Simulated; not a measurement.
# TaSn, r2SCAN: a self-consistent calculation at fixed positions

Program: an electronic-structure code (development build), plane waves with its own PAW datasets. The system is an isolated atom, molecule or cluster in a periodic box.

## Input

Lengths are in Å, energies in eV and positions fractional. Keys for the starting density, mixing and convergence are left out.

```yaml
crystal:
  lattice:
    - [9.799376, 0.0, 0.0]
    - [0.0, 10.532953, 0.0]
    - [0.0, 0.0, 14.457924]
  atoms:
    - { symbol: Ta, position: [0.351787, 0.637212, 0.664647] }
    - { symbol: Sn, position: [0.319864, 0.766492, 0.874235] }
kpoints:
  mp_grid: { grid: [1, 1, 1], shift: [0.0, 0.0, 0.0] }
magnetization:
  spin_polarized: false
scf:
  occupations: { method: fermi_dirac, width: 0.133 }
  lower_state_search: "off"
hamiltonian:
  pseudopotentials: { kind: paw }
  xc: r2scan
basis:
  ecutwfc: 500
```

## Result

- Free energy: -15971.6092 eV per cell, -7985.8046 eV per atom (its zero depends on the PAW datasets)
- Energy extrapolated to zero smearing: -15971.2476 eV per cell
- Valence electrons: 27
- k-points at the start of the run: 1
- Spin: not polarised

Electrons near each atom are the smooth valence density's integral over a sphere (radii in Å: Ta 1.40, Sn 1.40). The spheres may overlap, only waves up to 11 Å⁻¹ are summed, and the values aren't ionic charges.

| Atom | Electrons |
|---|---|
| Ta 1 | 10.67 |
| Sn 2 | 11.96 |

Long-wave Fourier components of the smooth valence density, as its integral over the cell times exp(-iG·r), in electrons:

| h k l | d, Å | Re | Im |
|---|---|---|---|
| 0 0 1 | 14.458 | 3.24 | 20.5 |
| 0 1 0 | 10.533 | -6.46 | 22.4 |
| 1 0 0 | 9.799 | -12.7 | -21.5 |
| 0 1 1 | 8.513 | -12.0 | -1.12 |
| 0 1 -1 | 8.513 | 21.5 | 10.1 |
| 1 0 1 | 8.112 | 15.9 | -13.2 |
| 1 0 -1 | 8.112 | -16.5 | 6.35 |
| 0 0 2 | 7.229 | -5.68 | 2.62 |
| 1 1 0 | 7.175 | 21.8 | -5.69 |
| 1 -1 0 | 7.175 | -14.3 | 15.0 |
| 1 1 1 | 6.427 | 5.67 | 11.9 |
| 1 1 -1 | 6.427 | -1.97 | -21.4 |
| 1 -1 1 | 6.427 | -18.7 | -12.7 |
| 1 -1 -1 | 6.427 | 5.16 | 7.72 |

This state isn't known to be the ground state.
